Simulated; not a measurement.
# HgO6Sr2Co, PBE: a self-consistent calculation at fixed positions

Program: an electronic-structure code (development build), plane waves with its own PAW datasets. The cell is a known structure type with other elements put in, at an estimated volume. It was generated, and needn't be a real material.

## Input

Lengths are in Å, energies in eV and positions fractional. Keys for the starting density, mixing and convergence are left out.

```yaml
crystal:
  lattice:
    - [0.0, 5.62897, 0.0]
    - [5.62897, 0.0, 0.0]
    - [2.814485, 2.814485, -4.038863]
  atoms:
    - { symbol: Hg, position: [0.5, 0.5, 0.0] }
    - { symbol: O, position: [0.257, 0.257, 0.486] }
    - { symbol: O, position: [0.743, 0.743, 0.514] }
    - { symbol: O, position: [0.2238, 0.2934, 0.0] }
    - { symbol: O, position: [0.2934, 0.7762, 0.0] }
    - { symbol: O, position: [0.7762, 0.7066, 0.0] }
    - { symbol: O, position: [0.7066, 0.2238, 0.0] }
    - { symbol: Sr, position: [0.75, 0.25, 0.5] }
    - { symbol: Sr, position: [0.25, 0.75, 0.5] }
    - { symbol: Co, position: [0.0, 0.0, 0.0], spin: 3.0 }
kpoints:
  mp_grid: { grid: [4, 4, 5], shift: [0.5, 0.5, 0.0] }
magnetization:
  spin_polarized: true
scf:
  occupations: { method: fermi_dirac }
hamiltonian:
  pseudopotentials: { kind: paw }
  xc: pbe
basis:
  ecutwfc: 420
```

## Result

- Free energy: -29428.9928 eV per cell, -2942.8993 eV per atom (its zero depends on the PAW datasets)
- Energy extrapolated to zero smearing: -29428.9107 eV per cell
- Valence electrons: 93
- k-points at the start of the run: 40
- Spin: collinear
- Total spin moment of the cell: about 3.0 μB

Electrons near each atom are the smooth valence density's integral over a sphere (radii in Å: Hg 1.40, O 0.95, Sr 1.40, Co 1.39). The spheres may overlap, only waves up to 11 Å⁻¹ are summed, and the values aren't ionic charges. The spin moments are the program's own, from other spheres that don't overlap.

| Atom | Electrons | Spin moment, μB |
|---|---|---|
| Hg 1 | 19.77 | -0.05 |
| O 2 | 5.66 | 0.08 |
| O 3 | 5.66 | 0.08 |
| O 4 | 5.67 | 0.09 |
| O 5 | 5.67 | 0.09 |
| O 6 | 5.67 | 0.09 |
| O 7 | 5.67 | 0.09 |
| Sr 8 | 8.02 | 0.00 |
| Sr 9 | 8.02 | 0.00 |
| Co 10 | 16.43 | 2.41 |

Long-wave Fourier components of the smooth valence density, as its integral over the cell times exp(-iG·r), in electrons:

| h k l | d, Å | Re | Im |
|---|---|---|---|
| 0 1 0 | 4.618 | -2.92 | 0.00 |
| 0 1 1 | 4.618 | -2.92 | 0.00 |
| 1 0 0 | 4.618 | -2.92 | 0.00 |
| 1 0 1 | 4.618 | -2.92 | 0.00 |
| 0 0 1 | 4.039 | 26.8 | 0.00 |
| 1 1 1 | 3.980 | 25.7 | 0.00 |
| 1 -1 0 | 3.980 | 25.7 | 0.00 |
| 1 1 0 | 2.835 | 22.9 | 0.00 |
| 1 1 2 | 2.835 | 22.9 | 0.00 |
| 1 -1 1 | 2.835 | 22.9 | 0.00 |
| 1 -1 -1 | 2.835 | 22.9 | 0.00 |
| 0 2 1 | 2.814 | 25.2 | 0.00 |
| 2 0 1 | 2.814 | 25.2 | 0.00 |
| 0 1 2 | 2.429 | 1.16 | 0.00 |

This state isn't known to be the ground state.
